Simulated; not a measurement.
# NdF3Rb, LDA +U with spin-orbit coupling: a self-consistent calculation at fixed positions

Program: an electronic-structure code (development build), plane waves with its own PAW datasets. The cell is a known structure type with other elements put in, at an estimated volume, with no exact symmetry. It was generated, and needn't be a real material.

## Input

Lengths are in Å, energies in eV and positions fractional. Keys for the starting density, mixing and convergence are left out.

```yaml
crystal:
  lattice:
    - [4.96494826, 0.0, 0.0]
    - [0.0, 4.96494826, 0.0]
    - [0.0, 0.0, 4.96494826]
  atoms:
    - { symbol: Nd, position: [0.98184166, 0.012384391, 0.998540801] }
    - { symbol: F, position: [0.502073875, 0.006692585, 0.98675078] }
    - { symbol: F, position: [0.011623174, 0.501307833, 0.013848084] }
    - { symbol: F, position: [0.013157581, 0.010443257, 0.51648889] }
    - { symbol: Rb, position: [0.510625421, 0.499940614, 0.475241512] }
kpoints:
  mp_grid: { grid: [4, 4, 4], shift: [0.5, 0.5, 0.5] }
magnetization:
  noncollinear: true
  spin_orbit: true
scf:
  occupations: { method: fermi_dirac, width: 0.0251 }
hamiltonian:
  pseudopotentials: { kind: paw_fr }
  xc: lda
  hubbard:
    projectors: all-electron-ortho-atomic
    sites: [{ species: Nd, l: f, u_eff: 3.87 }]
basis:
  ecutwfc: 420
```

## Result

- Free energy: -12707.7413 eV per cell, -2541.5483 eV per atom (its zero depends on the PAW datasets)
- Energy extrapolated to zero smearing: -12707.7345 eV per cell
- Valence electrons: 44
- k-points at the start of the run: 32
- Spin: spinor wavefunctions, with every site's spin moment under 0.01 μB

Electrons near each atom are the smooth valence density's integral over a sphere (radii in Å: Nd 1.40, F 0.96, Rb 1.40). The spheres may overlap, only waves up to 11 Å⁻¹ are summed, and the values aren't ionic charges.

| Atom | Electrons |
|---|---|
| Nd 1 | 11.55 |
| F 2 | 6.65 |
| F 3 | 6.65 |
| F 4 | 6.65 |
| Rb 5 | 7.41 |

Eigenvalues of the Hubbard occupation matrices (spin and orbital together):

- Nd 1 4f: 0.00 0.00 0.01 0.01 0.01 0.01 0.01 0.01 0.01 0.01 0.87 0.87 1.00 1.00

Long-wave Fourier components of the smooth valence density, as its integral over the cell times exp(-iG·r), in electrons:

| h k l | d, Å | Re | Im |
|---|---|---|---|
| 0 0 1 | 4.965 | 10.4 | -0.25 |
| 0 1 0 | 4.965 | 10.2 | -1.45 |
| 1 0 0 | 4.965 | 10.2 | 0.64 |
| 0 1 1 | 3.511 | 6.96 | 2.05 |
| 0 1 -1 | 3.511 | 6.81 | -2.90 |
| 1 0 1 | 3.511 | 6.89 | 1.15 |
| 1 0 -1 | 3.511 | 6.79 | 0.28 |
| 1 1 0 | 3.511 | 6.87 | -0.10 |
| 1 -1 0 | 3.511 | 6.78 | 1.30 |
| 1 1 1 | 2.866 | -13.4 | 2.03 |
| 1 1 -1 | 2.866 | -13.5 | 2.00 |
| 1 -1 1 | 2.866 | -13.6 | 1.80 |
| 1 -1 -1 | 2.866 | -13.6 | 1.74 |
| 0 0 2 | 2.482 | 22.6 | -0.02 |

A later search on this cell and these settings reached a state 366 meV per atom lower, so the state above isn't the ground state. An open f shell has many self-consistent states, and a run often ends in a higher one.
